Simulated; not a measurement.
# In2Co3B2, r2SCAN: a self-consistent calculation at fixed positions

Program: an electronic-structure code (development build), plane waves with its own PAW datasets. The cell is a known structure type with other elements put in, then strained and with its atoms displaced. It was generated, and needn't be a real material.

## Input

Lengths are in Å, energies in eV and positions fractional. Keys for the starting density, mixing and convergence are left out.

```yaml
crystal:
  lattice:
    - [0.080749, -2.70954, 3.93743]
    - [2.32286, -1.546042, -3.96347]
    - [2.629707, 1.447388, 3.996436]
  atoms:
    - { symbol: In, position: [6.1e-05, 0.992773, 0.983214] }
    - { symbol: Co, position: [0.005684, 0.509484, 0.504035] }
    - { symbol: Co, position: [0.503052, 0.997559, 0.481127] }
    - { symbol: Co, position: [0.002847, 0.008893, 0.486296] }
    - { symbol: B, position: [0.711715, 0.313785, 0.841237] }
    - { symbol: B, position: [0.288103, 0.73542, 0.148354] }
    - { symbol: In, position: [0.51363, 0.500197, 0.512916] }
kpoints:
  mp_grid: { grid: [5, 5, 5], shift: [0.5, 0.0, 0.0] }
magnetization:
  spin_polarized: false
scf:
  occupations: { method: fermi_dirac, width: 0.0412 }
  lower_state_search: "off"
hamiltonian:
  pseudopotentials: { kind: paw }
  xc: r2scan
basis:
  ecutwfc: 500
```

## Result

- Free energy: -26926.3648 eV per cell, -3846.6235 eV per atom (its zero depends on the PAW datasets)
- Energy extrapolated to zero smearing: -26926.3508 eV per cell
- Valence electrons: 83
- k-points at the start of the run: 63
- Spin: not polarised

Electrons near each atom are the smooth valence density's integral over a sphere (radii in Å: In 1.40, Co 1.39, B 1.15). The spheres may overlap, only waves up to 11 Å⁻¹ are summed, and the values aren't ionic charges.

| Atom | Electrons |
|---|---|
| In 1 | 11.93 |
| Co 2 | 17.82 |
| Co 3 | 17.79 |
| Co 4 | 17.73 |
| B 5 | 2.80 |
| B 6 | 2.86 |
| In 7 | 12.06 |

Long-wave Fourier components of the smooth valence density, as its integral over the cell times exp(-iG·r), in electrons:

| h k l | d, Å | Re | Im |
|---|---|---|---|
| 0 0 1 | 4.076 | -40.8 | -0.75 |
| 0 1 0 | 4.001 | 13.4 | 0.86 |
| 1 -1 1 | 3.964 | 14.0 | 1.43 |
| 1 0 0 | 3.922 | 13.3 | 0.29 |
| 1 0 1 | 3.496 | 0.23 | 0.63 |
| 0 1 -1 | 3.490 | 0.61 | 3.65 |
| 1 -1 0 | 3.381 | 0.43 | -0.91 |
| 1 -1 2 | 2.498 | 2.34 | 0.22 |
| 0 1 1 | 2.475 | 2.42 | -2.57 |
| 1 1 0 | 2.443 | 2.71 | -0.26 |
| 1 0 -1 | 2.435 | 2.23 | -1.03 |
| 1 -2 1 | 2.422 | 2.67 | -2.20 |
| 2 -1 1 | 2.389 | 2.40 | -3.12 |
| 1 0 2 | 2.137 | 9.31 | 0.80 |

This state isn't known to be the ground state.
